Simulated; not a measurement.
# Cr2O2Br2, PBE0: a self-consistent calculation at fixed positions

Program: an electronic-structure code (development build), plane waves with its own PAW datasets. The cell matches entry 1534386 of the Crystallography Open Database, at 1.023 times its volume per atom.

## Input

Lengths are in Å, energies in eV and positions fractional. Keys for the starting density, mixing and convergence are left out.

```yaml
crystal:
  lattice:
    - [3.892396, 0.0, 0.0]
    - [0.0, 3.256595, 0.0]
    - [0.0, 0.0, 8.423618]
  atoms:
    - { symbol: Cr, position: [0.25, 0.25, 0.102], spin: 3.0 }
    - { symbol: Cr, position: [0.75, 0.75, 0.898], spin: 3.0 }
    - { symbol: O, position: [0.25, 0.75, 0.965], spin: 0.0 }
    - { symbol: O, position: [0.75, 0.25, 0.035], spin: 0.0 }
    - { symbol: Br, position: [0.25, 0.75, 0.32], spin: 0.0 }
    - { symbol: Br, position: [0.75, 0.25, 0.68], spin: 0.0 }
kpoints:
  mp_grid: { grid: [5, 6, 2], shift: [0, 0, 0] }
magnetization:
  spin_polarized: true
scf:
  occupations: { method: fermi_dirac }
hamiltonian:
  pseudopotentials: { kind: paw }
  xc: pbe0
basis:
  ecutwfc: 420
```

## Result

- Free energy: -13463.3922 eV per cell, -2243.8987 eV per atom (its zero depends on the PAW datasets)
- Energy extrapolated to zero smearing: -13463.3922 eV per cell
- Valence electrons: 54
- k-points at the start of the run: 24
- Spin: collinear
- Total spin moment of the cell: about 6.0 μB

Electrons near each atom are the smooth valence density's integral over a sphere (radii in Å: Cr 1.40, O 0.95, Br 1.40). The spheres may overlap, only waves up to 11 Å⁻¹ are summed, and the values aren't ionic charges. The spin moments are the program's own, from other spheres that don't overlap.

| Atom | Electrons | Spin moment, μB |
|---|---|---|
| Cr 1 | 13.68 | 2.50 |
| Cr 2 | 13.68 | 2.50 |
| O 3 | 5.80 | 0.00 |
| O 4 | 5.80 | 0.00 |
| Br 5 | 6.20 | -0.02 |
| Br 6 | 6.20 | -0.02 |

Long-wave Fourier components of the smooth valence density, as its integral over the cell times exp(-iG·r), in electrons:

| h k l | d, Å | Re | Im |
|---|---|---|---|
| 0 0 1 | 8.424 | 26.9 | 0.00 |
| 0 0 2 | 4.212 | 9.89 | 0.00 |
| 1 0 1 | 3.533 | -16.6 | 0.00 |
| 1 0 -1 | 3.533 | 16.6 | 0.00 |
| 0 1 1 | 3.038 | -7.75 | 0.00 |
| 0 1 -1 | 3.038 | 7.75 | 0.00 |
| 1 0 2 | 2.859 | -9.61 | 0.00 |
| 1 0 -2 | 2.859 | 9.61 | 0.00 |
| 0 0 3 | 2.808 | 5.57 | 0.00 |
| 0 1 2 | 2.576 | -22.5 | 0.00 |
| 0 1 -2 | 2.576 | 22.5 | 0.00 |
| 1 1 0 | 2.498 | -4.68 | 0.00 |
| 1 -1 0 | 2.498 | 4.68 | 0.00 |
| 1 1 1 | 2.395 | -6.60 | 0.00 |

This state isn't known to be the ground state. A hybrid can settle in a wrong state on a partly filled d or f shell, so these values are doubtful.
